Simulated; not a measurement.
# NiB3P4, a composed functional: a self-consistent calculation at fixed positions

Program: an electronic-structure code (development build), plane waves with its own PAW datasets. The cell is a known structure type with other elements put in, at an estimated volume. It was generated, and needn't be a real material.

## Input

Lengths are in Å, energies in eV and positions fractional. Keys for the starting density, mixing and convergence are left out.

```yaml
crystal:
  lattice:
    - [0.0, 4.813768, 0.0]
    - [4.813768, 0.0, 0.0]
    - [2.406884, 2.406884, -4.827949]
  atoms:
    - { symbol: Ni, position: [0.0, 0.0, 0.0] }
    - { symbol: B, position: [0.5, 0.5, 0.0] }
    - { symbol: P, position: [0.6386, 0.1242, 0.2372] }
    - { symbol: P, position: [0.8758, 0.8758, 0.7628] }
    - { symbol: P, position: [0.1242, 0.6386, 0.2372] }
    - { symbol: P, position: [0.3614, 0.3614, 0.7628] }
    - { symbol: B, position: [0.25, 0.75, 0.5] }
    - { symbol: B, position: [0.75, 0.25, 0.5] }
kpoints:
  mp_grid: { grid: [4, 4, 4], shift: [0.0, 0.0, 0.5] }
magnetization:
  spin_polarized: false
scf:
  occupations: { method: fermi_dirac, width: 0.0131 }
  lower_state_search: "off"
hamiltonian:
  pseudopotentials: { kind: paw }
  xc: { exchange: r2scan, correlation: pbesol }
basis:
  ecutwfc: 500
```

## Result

- Free energy: -9368.1797 eV per cell, -1171.0225 eV per atom (its zero depends on the PAW datasets)
- Energy extrapolated to zero smearing: -9368.1785 eV per cell
- Valence electrons: 47
- k-points at the start of the run: 11
- Spin: not polarised

Electrons near each atom are the smooth valence density's integral over a sphere (radii in Å: Ni 1.38, B 1.15, P 1.39). The spheres may overlap, only waves up to 11 Å⁻¹ are summed, and the values aren't ionic charges.

| Atom | Electrons |
|---|---|
| Ni 1 | 19.00 |
| B 2 | 2.82 |
| P 3 | 5.01 |
| P 4 | 5.01 |
| P 5 | 5.01 |
| P 6 | 5.01 |
| B 7 | 2.75 |
| B 8 | 2.75 |

Long-wave Fourier components of the smooth valence density, as its integral over the cell times exp(-iG·r), in electrons:

| h k l | d, Å | Re | Im |
|---|---|---|---|
| 0 0 1 | 4.828 | 14.9 | 0.00 |
| 0 1 0 | 4.308 | 13.9 | 0.00 |
| 0 1 1 | 4.308 | 13.9 | 0.00 |
| 1 0 0 | 4.308 | 13.9 | 0.00 |
| 1 0 1 | 4.308 | 13.9 | 0.00 |
| 1 1 1 | 3.404 | 12.9 | 0.00 |
| 1 -1 0 | 3.404 | 12.9 | 0.00 |
| 1 1 0 | 2.782 | 16.7 | 5.80 |
| 1 1 2 | 2.782 | 16.7 | -5.80 |
| 1 -1 1 | 2.782 | 16.7 | 5.80 |
| 1 -1 -1 | 2.782 | 16.7 | -5.80 |
| 0 1 2 | 2.676 | 11.6 | 0.00 |
| 0 1 -1 | 2.676 | 11.6 | 0.00 |
| 1 0 2 | 2.676 | 11.6 | 0.00 |

This state isn't known to be the ground state.
